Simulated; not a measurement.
# F10Cu2B2, r2SCAN: a self-consistent calculation at fixed positions

Program: an electronic-structure code (development build), plane waves with its own PAW datasets. The cell is a known structure type with other elements put in, at an estimated volume. It was generated, and needn't be a real material.

## Input

Lengths are in Å, energies in eV and positions fractional. Keys for the starting density, mixing and convergence are left out.

```yaml
crystal:
  lattice:
    - [6.490632, 0.0, 0.0]
    - [0.0, 6.490632, 0.0]
    - [0.0, 0.0, 3.886532]
  atoms:
    - { symbol: F, position: [0.3136, 0.5914, 0.1984] }
    - { symbol: F, position: [0.9086, 0.3136, 0.1984] }
    - { symbol: F, position: [0.1864, 0.9086, 0.1984] }
    - { symbol: F, position: [0.5914, 0.1864, 0.1984] }
    - { symbol: F, position: [0.6864, 0.4086, 0.8016] }
    - { symbol: F, position: [0.0914, 0.6864, 0.8016] }
    - { symbol: F, position: [0.8136, 0.0914, 0.8016] }
    - { symbol: F, position: [0.4086, 0.8136, 0.8016] }
    - { symbol: F, position: [0.25, 0.25, 0.6934] }
    - { symbol: F, position: [0.75, 0.75, 0.3066] }
    - { symbol: Cu, position: [0.25, 0.25, 0.19236] }
    - { symbol: Cu, position: [0.75, 0.75, 0.80764] }
    - { symbol: B, position: [0.25, 0.75, 0.0] }
    - { symbol: B, position: [0.75, 0.25, 0.0] }
kpoints:
  mp_grid: { grid: [3, 3, 5], shift: [0.5, 0.5, 0.5] }
magnetization:
  spin_polarized: false
scf:
  occupations: { method: fermi_dirac, width: 0.0298 }
  lower_state_search: "off"
hamiltonian:
  pseudopotentials: { kind: paw }
  xc: r2scan
basis:
  ecutwfc: 500
```

## Result

- Free energy: -21677.5210 eV per cell, -1548.3944 eV per atom (its zero depends on the PAW datasets)
- Energy extrapolated to zero smearing: -21677.5105 eV per cell
- Valence electrons: 114
- k-points at the start of the run: 9
- Spin: not polarised

Electrons near each atom are the smooth valence density's integral over a sphere (radii in Å: F 0.96, Cu 1.40, B 1.15). The spheres may overlap, only waves up to 11 Å⁻¹ are summed, and the values aren't ionic charges.

| Atom | Electrons |
|---|---|
| F 1 | 6.90 |
| F 2 | 6.90 |
| F 3 | 6.90 |
| F 4 | 6.90 |
| F 5 | 6.90 |
| F 6 | 6.90 |
| F 7 | 6.90 |
| F 8 | 6.90 |
| F 9 | 6.68 |
| F 10 | 6.68 |
| Cu 11 | 18.18 |
| Cu 12 | 18.18 |
| B 13 | 7.13 |
| B 14 | 7.13 |

Long-wave Fourier components of the smooth valence density, as its integral over the cell times exp(-iG·r), in electrons:

| h k l | d, Å | Re | Im |
|---|---|---|---|
| 1 1 0 | 4.590 | -16.6 | 0.00 |
| 1 -1 0 | 4.590 | 16.6 | 0.00 |
| 0 0 1 | 3.886 | 25.4 | 0.00 |
| 0 1 1 | 3.334 | -25.4 | 0.00 |
| 0 1 -1 | 3.334 | 25.4 | 0.00 |
| 1 0 1 | 3.334 | -25.4 | 0.00 |
| 1 0 -1 | 3.334 | 25.4 | 0.00 |
| 0 2 0 | 3.245 | -49.9 | 0.00 |
| 2 0 0 | 3.245 | -49.9 | 0.00 |
| 1 1 1 | 2.966 | 2.67 | 0.00 |
| 1 1 -1 | 2.966 | 2.67 | 0.00 |
| 1 -1 1 | 2.966 | -2.67 | 0.00 |
| 1 -1 -1 | 2.966 | -2.67 | 0.00 |
| 0 2 1 | 2.491 | -9.25 | 0.00 |

This state isn't known to be the ground state.
